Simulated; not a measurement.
# Au2InLu, a composed functional: a self-consistent calculation at fixed positions

Program: an electronic-structure code (development build), plane waves with its own PAW datasets. The cell is a known structure type with other elements put in, at an estimated volume, with no exact symmetry. It was generated, and needn't be a real material.

## Input

Lengths are in Å, energies in eV and positions fractional. Keys for the starting density, mixing and convergence are left out.

```yaml
crystal:
  lattice:
    - [-0.01189808, 3.45592378, 3.46991089]
    - [3.47533186, -0.02560954, 3.48362235]
    - [3.4523172, 3.4466226, -0.00259589]
  atoms:
    - { symbol: Au, position: [0.230572, 0.312179, 0.232023] }
    - { symbol: Au, position: [0.759232, 0.766844, 0.75707] }
    - { symbol: In, position: [0.97413, 0.032747, 0.976177] }
    - { symbol: Lu, position: [0.467981, 0.537673, 0.521879] }
kpoints:
  mp_grid: { grid: [5, 5, 5], shift: [0.0, 0.5, 0.0] }
magnetization:
  spin_polarized: false
scf:
  occupations: { method: gaussian, width: 0.0558 }
  lower_state_search: "off"
hamiltonian:
  pseudopotentials: { kind: paw }
  xc: { exchange: { rpw86: 0.89, slater: 0.11 }, correlation: pbesol }
basis:
  ecutwfc: 420
```

## Result

- Free energy: -46793.2762 eV per cell, -11698.3191 eV per atom (its zero depends on the PAW datasets)
- Energy extrapolated to zero smearing: -46793.2751 eV per cell
- Valence electrons: 76
- k-points at the start of the run: 63
- Spin: not polarised

Electrons near each atom are the smooth valence density's integral over a sphere (radii in Å: Au 1.40, In 1.40, Lu 1.40). The spheres may overlap, only waves up to 11 Å⁻¹ are summed, and the values aren't ionic charges.

| Atom | Electrons |
|---|---|
| Au 1 | 17.90 |
| Au 2 | 17.91 |
| In 3 | 11.50 |
| Lu 4 | 22.89 |

Long-wave Fourier components of the smooth valence density, as its integral over the cell times exp(-iG·r), in electrons:

| h k l | d, Å | Re | Im |
|---|---|---|---|
| 0 1 0 | 4.032 | -14.0 | 3.73 |
| 1 0 0 | 4.010 | -7.56 | -2.37 |
| 0 0 1 | 3.996 | -8.07 | 4.18 |
| 1 1 1 | 3.992 | -10.9 | 4.52 |
| 1 1 0 | 3.478 | 1.34 | 4.64 |
| 0 1 1 | 3.470 | 0.06 | -1.70 |
| 1 0 1 | 3.464 | 0.70 | 2.06 |
| 1 -1 0 | 2.464 | 37.2 | 13.7 |
| 1 2 1 | 2.460 | 37.0 | -14.5 |
| 0 1 -1 | 2.460 | 38.5 | -8.80 |
| 1 0 -1 | 2.453 | 39.2 | 4.99 |
| 2 1 1 | 2.449 | 39.4 | -0.76 |
| 1 1 2 | 2.439 | 38.6 | -5.75 |
| 1 2 0 | 2.103 | -5.16 | 0.97 |

This state isn't known to be the ground state.
